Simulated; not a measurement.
# Tl6S6B2, r2SCAN: a self-consistent calculation at fixed positions

Program: an electronic-structure code (development build), plane waves with its own PAW datasets. The cell is a crystal's, with a point defect. It was generated, and needn't be a real material.

## Input

Lengths are in Å, energies in eV and positions fractional. Keys for the starting density, mixing and convergence are left out.

```yaml
crystal:
  lattice:
    - [5.482638, 0.020365, -0.03726]
    - [0.036283, 9.792935, -0.057318]
    - [-0.998142, -0.042678, 6.718912]
  atoms:
    - { symbol: Tl, position: [0.715859, 0.237921, 0.440716] }
    - { symbol: S, position: [0.328905, 0.760671, 0.547797] }
    - { symbol: Tl, position: [0.717751, 0.559466, 0.315681] }
    - { symbol: Tl, position: [0.257296, 0.073536, 0.669813] }
    - { symbol: S, position: [0.267018, 0.446884, 0.682487] }
    - { symbol: Tl, position: [0.731512, 0.952554, 0.337081] }
    - { symbol: B, position: [0.410716, 0.25214, 0.256134] }
    - { symbol: B, position: [0.599055, 0.750946, 0.751344] }
    - { symbol: S, position: [0.230631, 0.090779, 0.149484] }
    - { symbol: S, position: [0.771053, 0.594503, 0.821176] }
    - { symbol: S, position: [0.759333, 0.919084, 0.837778] }
    - { symbol: S, position: [0.230661, 0.410937, 0.164775] }
    - { symbol: Tl, position: [0.818642, 0.255219, 0.99118] }
    - { symbol: Tl, position: [0.199818, 0.760897, 0.036833] }
kpoints:
  mp_grid: { grid: [4, 2, 3], shift: [0.0, 0.5, 0.5] }
magnetization:
  spin_polarized: false
scf:
  occupations: { method: fermi_dirac }
  lower_state_search: "off"
hamiltonian:
  pseudopotentials: { kind: paw }
  xc: r2scan
basis:
  ecutwfc: 500
```

## Result

- Free energy: -74498.7940 eV per cell, -5321.3424 eV per atom (its zero depends on the PAW datasets)
- Energy extrapolated to zero smearing: -74498.6785 eV per cell
- Valence electrons: 120
- k-points at the start of the run: 12
- Spin: not polarised

Electrons near each atom are the smooth valence density's integral over a sphere (radii in Å: Tl 1.40, S 1.32, B 1.15). The spheres may overlap, only waves up to 11 Å⁻¹ are summed, and the values aren't ionic charges.

| Atom | Electrons |
|---|---|
| Tl 1 | 11.52 |
| S 2 | 5.34 |
| Tl 3 | 11.13 |
| Tl 4 | 11.15 |
| S 5 | 4.87 |
| Tl 6 | 11.17 |
| B 7 | 3.11 |
| B 8 | 3.10 |
| S 9 | 5.34 |
| S 10 | 5.35 |
| S 11 | 5.35 |
| S 12 | 5.32 |
| Tl 13 | 11.20 |
| Tl 14 | 11.15 |

Long-wave Fourier components of the smooth valence density, as the integral over the cell of the density times exp(-iG·r), in electrons:

| h k l | d, Å | Re | Im |
|---|---|---|---|
| 0 1 0 | 9.792 | 7.67 | -5.90 |
| 0 0 1 | 6.712 | -0.63 | -9.14 |
| 0 1 1 | 5.506 | -7.64 | 8.63 |
| 1 0 0 | 5.418 | -2.96 | 10.9 |
| 0 2 0 | 4.896 | -5.46 | -5.49 |
| 1 1 0 | 4.752 | 8.14 | -6.17 |
| 1 -1 0 | 4.729 | -7.49 | -2.58 |
| 1 0 -1 | 4.573 | -0.67 | -9.65 |
| 1 1 -1 | 4.163 | -1.03 | 3.62 |
| 1 -1 -1 | 4.123 | -6.38 | -1.49 |
| 0 2 -1 | 3.978 | -15.1 | 5.55 |
| 0 2 1 | 3.934 | -9.28 | 3.67 |
| 1 0 1 | 3.931 | 25.1 | -5.87 |
| 1 -1 1 | 3.651 | -4.76 | 3.24 |

This state isn't known to be the ground state.
